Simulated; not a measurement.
# Fe2In4O8, a composed functional: a self-consistent calculation at fixed positions

Program: an electronic-structure code (development build), plane waves with its own PAW datasets. The cell is disordered. It was generated, and needn't be a real material.

## Input

Lengths are in Å, energies in eV and positions fractional. Keys for the starting density, mixing and convergence are left out.

```yaml
crystal:
  lattice:
    - [5.998533, 1.334788, -0.134733]
    - [-0.03154, 5.49804, 0.575687]
    - [0.299666, 0.453966, 5.817249]
  atoms:
    - { symbol: Fe, position: [0.005523, 0.06219, 0.221408] }
    - { symbol: Fe, position: [0.616761, 0.395549, 0.088337] }
    - { symbol: In, position: [0.287361, 0.285852, 0.813527] }
    - { symbol: In, position: [0.161927, 0.552841, 0.191964] }
    - { symbol: In, position: [0.474339, 0.888071, 0.186964] }
    - { symbol: In, position: [0.400584, 0.781158, 0.702623] }
    - { symbol: O, position: [0.792101, 0.608365, 0.66902] }
    - { symbol: O, position: [0.897535, 0.260287, 0.833921] }
    - { symbol: O, position: [0.479072, 0.452837, 0.471674] }
    - { symbol: O, position: [0.752529, 0.224252, 0.493358] }
    - { symbol: O, position: [0.797069, 0.608767, 0.348708] }
    - { symbol: O, position: [0.002658, 0.353162, 0.532943] }
    - { symbol: O, position: [0.014965, 0.001988, 0.62814] }
    - { symbol: O, position: [0.348982, 0.179311, 0.439243] }
kpoints:
  mp_grid: { grid: [3, 4, 3], shift: [0.5, 0.0, 0.5] }
magnetization:
  spin_polarized: false
scf:
  occupations: { method: fermi_dirac, width: 0.0366 }
  lower_state_search: "off"
hamiltonian:
  pseudopotentials: { kind: paw }
  xc:
    exchange: { pbe: { weight: 1.0, kappa: 0.571, mu: 0.2663 } }
    correlation: pbe
basis:
  ecutwfc: 420
```

## Result

- Free energy: -36011.5614 eV per cell, -2572.2544 eV per atom (its zero depends on the PAW datasets)
- Energy extrapolated to zero smearing: -36011.5175 eV per cell
- Valence electrons: 132
- k-points at the start of the run: 19
- Spin: not polarised

Electrons near each atom are the smooth valence density's integral over a sphere (radii in Å: Fe 1.40, In 1.40, O 0.95). The spheres may overlap, only waves up to 11 Å⁻¹ are summed, and the values aren't ionic charges.

| Atom | Electrons |
|---|---|
| Fe 1 | 15.14 |
| Fe 2 | 15.19 |
| In 3 | 11.48 |
| In 4 | 11.45 |
| In 5 | 11.46 |
| In 6 | 11.42 |
| O 7 | 5.31 |
| O 8 | 5.35 |
| O 9 | 5.45 |
| O 10 | 5.29 |
| O 11 | 5.40 |
| O 12 | 5.39 |
| O 13 | 5.34 |
| O 14 | 5.48 |

Long-wave Fourier components of the smooth valence density, as its integral over the cell times exp(-iG·r), in electrons:

| h k l | d, Å | Re | Im |
|---|---|---|---|
| 1 0 0 | 6.012 | -2.93 | -5.32 |
| 0 0 1 | 5.746 | -4.36 | -14.5 |
| 0 1 0 | 5.323 | -8.86 | -18.3 |
| 1 1 0 | 4.462 | 13.6 | -20.0 |
| 0 1 1 | 4.299 | -1.24 | -4.40 |
| 1 0 1 | 4.170 | -1.87 | -4.86 |
| 1 0 -1 | 4.138 | -11.5 | 1.15 |
| 1 1 1 | 3.818 | 12.2 | -4.74 |
| 1 -1 0 | 3.635 | 7.34 | 1.81 |
| 0 1 -1 | 3.603 | -4.32 | 0.60 |
| 1 1 -1 | 3.289 | 0.90 | 12.0 |
| 1 -1 -1 | 3.245 | 1.34 | -1.60 |
| 2 0 0 | 3.006 | 12.8 | 7.38 |
| 1 -1 1 | 2.924 | -5.48 | -0.40 |

This state isn't known to be the ground state.
